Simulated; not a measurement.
# Li2CrO2, a composed functional: a self-consistent calculation at fixed positions

Program: an electronic-structure code (development build), plane waves with its own PAW datasets. The cell is a known structure type with other elements put in, then strained and with its atoms displaced. It was generated, and needn't be a real material.

## Input

Lengths are in Å, energies in eV and positions fractional. Keys for the starting density, mixing and convergence are left out.

```yaml
crystal:
  lattice:
    - [0.003903, 2.821863, -0.015173]
    - [3.611318, 0.004993, 0.016838]
    - [1.786014, 1.438319, -4.651895]
  atoms:
    - { symbol: Li, position: [0.299976, 0.802074, 0.432206], spin: 0.0 }
    - { symbol: Li, position: [0.706109, 0.214275, 0.575891], spin: 0.0 }
    - { symbol: Cr, position: [0.971184, 0.458819, 0.018116], spin: 3.0 }
    - { symbol: O, position: [0.348219, 0.35441, 0.265005], spin: 0.0 }
    - { symbol: O, position: [0.656186, 0.63616, 0.71547], spin: 0.0 }
kpoints:
  mp_grid: { grid: [7, 5, 4], shift: [0, 0, 0] }
magnetization:
  spin_polarized: true
scf:
  occupations: { method: fermi_dirac }
hamiltonian:
  pseudopotentials: { kind: paw }
  xc: { exchange: pbesol, correlation: pbesol, exx: { coeff: 0.307 } }
basis:
  ecutwfc: 420
```

## Result

- Free energy: -4896.2896 eV per cell, -979.2579 eV per atom (its zero depends on the PAW datasets)
- Energy extrapolated to zero smearing: -4896.2896 eV per cell
- Valence electrons: 32
- k-points at the start of the run: 71
- Spin: collinear
- Total spin moment of the cell: about 4.0 μB

Electrons near each atom are the smooth valence density's integral over a sphere (radii in Å: Li 1.40, Cr 1.40, O 0.95). The spheres may overlap, only waves up to 11 Å⁻¹ are summed, and the values aren't ionic charges. The spin moments are the program's own, from other spheres that don't overlap.

| Atom | Electrons | Spin moment, μB |
|---|---|---|
| Li 1 | 4.02 | 0.00 |
| Li 2 | 3.89 | 0.00 |
| Cr 3 | 14.40 | 2.69 |
| O 4 | 5.91 | 0.06 |
| O 5 | 5.81 | 0.04 |

Long-wave Fourier components of the smooth valence density, as its integral over the cell times exp(-iG·r), in electrons:

| h k l | d, Å | Re | Im |
|---|---|---|---|
| 0 0 1 | 4.652 | 5.53 | -1.28 |
| 0 1 0 | 3.377 | -14.8 | -2.79 |
| 0 1 1 | 3.356 | -15.7 | -2.12 |
| 1 0 1 | 2.708 | 1.99 | 0.32 |
| 1 0 0 | 2.692 | 2.75 | 1.66 |
| 0 1 -1 | 2.364 | -3.01 | -3.03 |
| 0 1 2 | 2.342 | -3.52 | 0.94 |
| 0 0 2 | 2.326 | 2.70 | -2.75 |
| 1 1 1 | 2.227 | -3.34 | -1.56 |
| 1 -1 0 | 2.220 | -3.71 | 0.17 |
| 1 0 2 | 2.099 | 14.0 | 0.12 |
| 1 0 -1 | 2.076 | 14.6 | 1.60 |
| 1 -1 1 | 2.015 | -4.37 | 1.29 |
| 1 1 2 | 2.010 | -3.95 | -1.84 |

This state isn't known to be the ground state.
